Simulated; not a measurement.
# Re2Ga2Si2, r2SCAN with spin-orbit coupling: a self-consistent calculation at fixed positions

Program: an electronic-structure code (development build), plane waves with its own PAW datasets. The cell is strained, with displaced atoms. It was generated, and needn't be a real material.

## Input

Lengths are in Å, energies in eV and positions fractional. Keys for the starting density, mixing and convergence are left out.

```yaml
crystal:
  lattice:
    - [3.065549, 0.056336, 0.102943]
    - [0.056336, 3.277063, 0.002627]
    - [0.259565, 0.006625, 7.899747]
  atoms:
    - { symbol: Re, position: [0.73972, 0.708893, 0.732759], spin: 2, spin_axis: [0.03284, 0.00084, 0.99946] }
    - { symbol: Re, position: [0.227969, 0.228267, 0.271398], spin: 2, spin_axis: [0.03284, 0.00084, 0.99946] }
    - { symbol: Ga, position: [0.28176, 0.219589, 0.918607] }
    - { symbol: Ga, position: [0.749132, 0.758091, 0.081507] }
    - { symbol: Si, position: [0.752754, 0.73824, 0.428939] }
    - { symbol: Si, position: [0.276262, 0.298652, 0.568745] }
kpoints:
  mp_grid: { grid: [6, 6, 3], shift: [0.5, 0.0, 0.5] }
magnetization:
  noncollinear: true
  spin_orbit: true
scf:
  occupations: { method: fermi_dirac }
hamiltonian:
  pseudopotentials: { kind: paw_fr }
  xc: r2scan
basis:
  ecutwfc: 500
```

## Result

- Free energy: -30566.5864 eV per cell, -5094.4311 eV per atom (its zero depends on the PAW datasets)
- Energy extrapolated to zero smearing: -30566.5817 eV per cell
- Valence electrons: 64
- k-points at the start of the run: 108
- Spin: spinor wavefunctions, with every site's spin moment under 0.01 μB

Electrons near each atom are the smooth valence density's integral over a sphere (radii in Å: Re 1.40, Ga 1.40, Si 1.40). The spheres may overlap, only waves up to 11 Å⁻¹ are summed, and the values aren't ionic charges.

| Atom | Electrons |
|---|---|
| Re 1 | 14.05 |
| Re 2 | 14.02 |
| Ga 3 | 12.58 |
| Ga 4 | 12.53 |
| Si 5 | 4.25 |
| Si 6 | 4.26 |

Long-wave Fourier components of the smooth valence density, as its integral over the cell times exp(-iG·r), in electrons:

| h k l | d, Å | Re | Im |
|---|---|---|---|
| 0 0 1 | 7.887 | 11.9 | 0.00 |
| 0 0 2 | 3.943 | -7.10 | 0.56 |
| 0 1 0 | 3.276 | 0.65 | 0.00 |
| 1 0 0 | 3.059 | -1.42 | 0.26 |
| 0 1 -1 | 3.025 | 8.95 | 3.13 |
| 0 1 1 | 3.025 | -4.10 | -2.47 |
| 1 0 1 | 2.918 | -7.92 | -2.24 |
| 1 0 -1 | 2.790 | 4.28 | 2.79 |
| 0 0 3 | 2.629 | 5.36 | -0.23 |
| 0 1 -2 | 2.520 | -14.6 | -1.57 |
| 0 1 2 | 2.519 | 17.9 | 1.87 |
| 1 0 2 | 2.499 | 14.8 | -0.99 |
| 1 0 -2 | 2.343 | -16.8 | 0.87 |
| 1 1 0 | 2.276 | -26.8 | -2.83 |

This state isn't known to be the ground state.
